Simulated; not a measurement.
# Pd3S8As2, PBE: a self-consistent calculation at fixed positions

Program: an electronic-structure code (development build), plane waves with its own PAW datasets. The cell is a known structure type with other elements put in, then strained and with its atoms displaced. It was generated, and needn't be a real material.

## Input

Lengths are in Å, energies in eV and positions fractional. Keys for the starting density, mixing and convergence are left out.

```yaml
crystal:
  lattice:
    - [6.413705, 0.360444, -0.139344]
    - [-2.894699, 5.84762, -0.050312]
    - [-0.147559, -0.146713, 7.143665]
  atoms:
    - { symbol: Pd, position: [0.499219, 0.989915, 0.98937] }
    - { symbol: Pd, position: [0.00293, 0.489982, 0.993554] }
    - { symbol: Pd, position: [0.492167, 0.50122, 0.002913] }
    - { symbol: S, position: [0.172163, 0.831851, 0.19415] }
    - { symbol: S, position: [0.184799, 0.356411, 0.175705] }
    - { symbol: S, position: [0.65726, 0.812272, 0.171483] }
    - { symbol: S, position: [0.822926, 0.173589, 0.834999] }
    - { symbol: S, position: [0.355441, 0.168525, 0.820883] }
    - { symbol: S, position: [0.820173, 0.664574, 0.826129] }
    - { symbol: As, position: [0.319674, 0.655491, 0.302786] }
    - { symbol: As, position: [0.672463, 0.336028, 0.697513] }
    - { symbol: S, position: [0.330162, 0.654325, 0.5934] }
    - { symbol: S, position: [0.694691, 0.349365, 0.417798] }
kpoints:
  mp_grid: { grid: [3, 3, 3], shift: [0.0, 0.0, 0.0] }
magnetization:
  spin_polarized: false
scf:
  occupations: { method: fermi_dirac }
  lower_state_search: "off"
hamiltonian:
  pseudopotentials: { kind: paw }
  xc: pbe
basis:
  ecutwfc: 420
```

## Result

- Free energy: -37843.6830 eV per cell, -2911.0525 eV per atom (its zero depends on the PAW datasets)
- Energy extrapolated to zero smearing: -37843.6812 eV per cell
- Valence electrons: 132
- k-points at the start of the run: 14
- Spin: not polarised

Electrons near each atom are the smooth valence density's integral over a sphere (radii in Å: Pd 1.40, S 1.32, As 1.40). The spheres may overlap, only waves up to 11 Å⁻¹ are summed, and the values aren't ionic charges.

| Atom | Electrons |
|---|---|
| Pd 1 | 17.79 |
| Pd 2 | 17.89 |
| Pd 3 | 17.74 |
| S 4 | 5.75 |
| S 5 | 5.98 |
| S 6 | 5.66 |
| S 7 | 5.93 |
| S 8 | 5.77 |
| S 9 | 5.58 |
| As 10 | 15.45 |
| As 11 | 15.36 |
| S 12 | 5.38 |
| S 13 | 5.46 |

Long-wave Fourier components of the smooth valence density, as its integral over the cell times exp(-iG·r), in electrons:

| h k l | d, Å | Re | Im |
|---|---|---|---|
| 0 0 1 | 7.135 | 45.1 | 1.47 |
| 0 1 0 | 5.998 | -32.5 | 0.38 |
| 1 0 0 | 5.901 | -29.0 | -0.89 |
| 1 -1 0 | 5.401 | -29.6 | 3.02 |
| 0 1 -1 | 4.677 | -28.3 | -1.58 |
| 1 0 -1 | 4.674 | 16.8 | 1.04 |
| 0 1 1 | 4.510 | 17.6 | 1.72 |
| 1 0 1 | 4.431 | -30.8 | -1.89 |
| 1 -1 -1 | 4.341 | -27.2 | 5.22 |
| 1 -1 1 | 4.273 | 16.7 | 1.17 |
| 0 0 2 | 3.567 | 13.1 | 2.71 |
| 1 1 0 | 3.563 | 8.87 | 0.00 |
| 1 1 -1 | 3.260 | -28.3 | 1.00 |
| 1 -2 0 | 3.237 | 8.51 | -3.91 |

This state isn't known to be the ground state.
